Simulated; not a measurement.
# ScH2, a composed functional: a self-consistent calculation at fixed positions

Program: an electronic-structure code (development build), plane waves with its own PAW datasets. The cell is a known structure type with other elements put in, then strained and with its atoms displaced. It was generated, and needn't be a real material.

## Input

Lengths are in Å, energies in eV and positions fractional. Keys for the starting density, mixing and convergence are left out.

```yaml
crystal:
  lattice:
    - [-0.082492, 2.391468, 2.45615]
    - [2.29816, -0.068557, 2.442216]
    - [2.264221, 2.343595, -0.034618]
  atoms:
    - { symbol: Sc, position: [0.981022, 0.001855, 0.008418] }
    - { symbol: H, position: [0.205236, 0.293339, 0.221203] }
    - { symbol: H, position: [0.722196, 0.773843, 0.74238] }
kpoints:
  mp_grid: { grid: [6, 6, 7], shift: [0.0, 0.5, 0.0] }
magnetization:
  spin_polarized: false
scf:
  occupations: { method: fermi_dirac, width: 0.013 }
  lower_state_search: "off"
hamiltonian:
  pseudopotentials: { kind: paw }
  xc:
    exchange: { pbe: { weight: 1.0, kappa: 0.843, mu: 0.2069 } }
    correlation: pbesol
basis:
  ecutwfc: 420
```

## Result

- Free energy: -2170.0640 eV per cell, -723.3547 eV per atom (its zero depends on the PAW datasets)
- Energy extrapolated to zero smearing: -2170.0638 eV per cell
- Valence electrons: 13
- k-points at the start of the run: 126
- Spin: not polarised

Electrons near each atom are the smooth valence density's integral over a sphere (radii in Å: Sc 1.40, H 0.66). The spheres may overlap, only waves up to 11 Å⁻¹ are summed, and the values aren't ionic charges.

| Atom | Electrons |
|---|---|
| Sc 1 | 9.67 |
| H 2 | 0.71 |
| H 3 | 0.71 |

Long-wave Fourier components of the smooth valence density, as its integral over the cell times exp(-iG·r), in electrons:

| h k l | d, Å | Re | Im |
|---|---|---|---|
| 1 0 0 | 2.822 | 6.01 | 0.73 |
| 0 1 0 | 2.800 | 5.84 | -0.05 |
| 0 0 1 | 2.744 | 5.89 | -0.30 |
| 1 1 1 | 2.692 | 5.60 | 0.30 |
| 1 1 0 | 2.466 | 3.98 | 0.55 |
| 1 0 1 | 2.400 | 3.97 | -0.08 |
| 0 1 1 | 2.320 | 3.75 | -0.20 |
| 0 1 -1 | 1.728 | 3.97 | -0.12 |
| 2 1 1 | 1.712 | 3.85 | 0.82 |
| 1 -1 0 | 1.711 | 3.84 | 0.74 |
| 1 0 -1 | 1.707 | 3.89 | 0.63 |
| 1 2 1 | 1.673 | 3.76 | 0.07 |
| 1 1 2 | 1.628 | 3.53 | 0.17 |
| 2 1 0 | 1.487 | 2.26 | 0.53 |

This state isn't known to be the ground state.
